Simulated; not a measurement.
# Na4Ag2As2, PBE: a self-consistent calculation at fixed positions

Program: an electronic-structure code (development build), plane waves with its own PAW datasets. The cell is strained, with displaced atoms. It was generated, and needn't be a real material. It carries a charge of -1 e.

## Input

Lengths are in Å, energies in eV and positions fractional. Keys for the starting density, mixing and convergence are left out.

```yaml
crystal:
  lattice:
    - [4.308237, 3.601236, -0.049214]
    - [4.250742, -3.532571, 0.066119]
    - [-0.010751, 0.087597, -5.427213]
  atoms:
    - { symbol: Na, position: [0.677623, 0.97589, 0.737339] }
    - { symbol: Na, position: [0.328325, 0.038377, 0.219366] }
    - { symbol: Na, position: [0.960069, 0.681342, 0.288044] }
    - { symbol: Na, position: [0.050949, 0.32431, 0.784789] }
    - { symbol: Ag, position: [0.499512, 0.505684, 0.004681] }
    - { symbol: Ag, position: [0.496191, 0.501203, 0.492954] }
    - { symbol: As, position: [0.212813, 0.777434, 0.739739] }
    - { symbol: As, position: [0.78623, 0.222535, 0.257249], spin: 1.0 }
kpoints:
  mp_grid: { grid: [3, 4, 4], shift: [0.5, 0.0, 0.0] }
magnetization:
  spin_polarized: true
scf:
  occupations: { method: fermi_dirac, width: 0.0282 }
hamiltonian:
  pseudopotentials: { kind: paw }
  xc: pbe
basis:
  ecutwfc: 420
total_charge: -1.0
```

## Result

- Free energy: -30832.3988 eV per cell, -3854.0498 eV per atom (its zero depends on the PAW datasets)
- Energy extrapolated to zero smearing: -30832.3965 eV per cell
- Valence electrons: 105
- k-points at the start of the run: 26
- Spin: collinear, with every site's spin moment under 0.01 μB

Electrons near each atom are the smooth valence density's integral over a sphere (radii in Å: Na 1.40, Ag 1.40, As 1.40). The spheres may overlap, only waves up to 11 Å⁻¹ are summed, and the values aren't ionic charges.

| Atom | Electrons |
|---|---|
| Na 1 | 8.36 |
| Na 2 | 8.37 |
| Na 3 | 8.39 |
| Na 4 | 8.39 |
| Ag 5 | 18.32 |
| Ag 6 | 18.43 |
| As 7 | 14.31 |
| As 8 | 14.31 |

Long-wave Fourier components of the smooth valence density, as the integral over the cell of the density times exp(-iG·r), in electrons:

| h k l | d, Å | Re | Im |
|---|---|---|---|
| 1 0 0 | 5.522 | -19.3 | -0.83 |
| 0 1 0 | 5.435 | -20.0 | 0.14 |
| 0 0 1 | 5.425 | -0.69 | -1.08 |
| 1 1 0 | 4.279 | 35.7 | 0.95 |
| 1 0 1 | 3.914 | 13.1 | -0.91 |
| 0 1 -1 | 3.893 | 13.5 | -4.28 |
| 1 0 -1 | 3.828 | -14.6 | -3.37 |
| 0 1 1 | 3.788 | -12.2 | -2.12 |
| 1 -1 0 | 3.565 | 1.24 | 0.87 |
| 1 1 -1 | 3.367 | 0.23 | -3.51 |
| 1 1 1 | 3.353 | -3.76 | -5.39 |
| 1 -1 1 | 3.025 | -16.3 | 0.37 |
| 1 -1 -1 | 2.936 | 18.1 | 2.42 |
| 2 0 0 | 2.761 | 9.87 | 0.07 |

This state isn't known to be the ground state.
